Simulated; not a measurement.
# I2Sr4N2, a composed functional: a self-consistent calculation at fixed positions

Program: an electronic-structure code (development build), plane waves with its own PAW datasets. The cell is strained, with displaced atoms. It was generated, and needn't be a real material.

## Input

Lengths are in Å, energies in eV and positions fractional. Keys for the starting density, mixing and convergence are left out.

```yaml
crystal:
  lattice:
    - [5.907878, 3.411066, -0.000277]
    - [-1.971325, 3.414586, 0.006156]
    - [1.963121, 1.147101, 7.565651]
  atoms:
    - { symbol: I, position: [0.00027, 0.00031, 0.996763] }
    - { symbol: I, position: [0.499254, 0.493834, 0.984483] }
    - { symbol: Sr, position: [0.271019, 0.507593, 0.671054] }
    - { symbol: Sr, position: [0.765367, 0.024747, 0.691529] }
    - { symbol: Sr, position: [0.232343, 0.988644, 0.337618] }
    - { symbol: Sr, position: [0.73249, 0.51314, 0.314793] }
    - { symbol: "N", position: [0.010077, 0.48013, 0.495585] }
    - { symbol: "N", position: [0.505073, 0.033541, 0.502589] }
kpoints:
  mp_grid: { grid: [3, 5, 3], shift: [0.0, 0.0, 0.5] }
magnetization:
  spin_polarized: false
scf:
  occupations: { method: fermi_dirac }
  lower_state_search: "off"
hamiltonian:
  pseudopotentials: { kind: paw }
  xc:
    exchange: { pbe: { weight: 1.0, kappa: 0.78, mu: 0.2514 } }
    correlation: { pbe: { weight: 1.0, beta: 0.0889 } }
total_charge: -1
basis:
  ecutwfc: 420
```

## Result

- Free energy: -30058.5957 eV per cell, -3757.3245 eV per atom (its zero depends on the PAW datasets)
- Energy extrapolated to zero smearing: -30058.5538 eV per cell
- Valence electrons: 85
- k-points at the start of the run: 23
- Spin: not polarised

Electrons near each atom are the smooth valence density's integral over a sphere (radii in Å: I 1.40, Sr 1.40, N 1.02). The spheres may overlap, only waves up to 11 Å⁻¹ are summed, and the values aren't ionic charges.

| Atom | Electrons |
|---|---|
| I 1 | 15.26 |
| I 2 | 15.27 |
| Sr 3 | 8.23 |
| Sr 4 | 8.19 |
| Sr 5 | 8.22 |
| Sr 6 | 8.17 |
| N 7 | 4.68 |
| N 8 | 4.68 |

Long-wave Fourier components of the smooth valence density, as its integral over the cell times exp(-iG·r), in electrons:

| h k l | d, Å | Re | Im |
|---|---|---|---|
| 0 0 1 | 7.566 | 5.89 | 2.15 |
| 1 0 0 | 6.533 | -0.29 | -0.21 |
| 1 0 1 | 5.847 | 0.24 | 0.45 |
| 1 0 -1 | 4.363 | 0.11 | 3.01 |
| 0 1 0 | 3.943 | -0.11 | -1.66 |
| 0 0 2 | 3.783 | 18.0 | 3.61 |
| 1 0 2 | 3.779 | 0.40 | -3.84 |
| 0 1 1 | 3.501 | 1.44 | 0.57 |
| 0 1 -1 | 3.492 | -1.27 | 0.80 |
| 1 -1 0 | 3.377 | 15.9 | -0.25 |
| 1 1 0 | 3.374 | 17.9 | 1.01 |
| 2 0 1 | 3.373 | 19.2 | 1.92 |
| 1 1 1 | 3.271 | 9.59 | 2.66 |
| 2 0 0 | 3.267 | 9.35 | -0.58 |

This state isn't known to be the ground state.
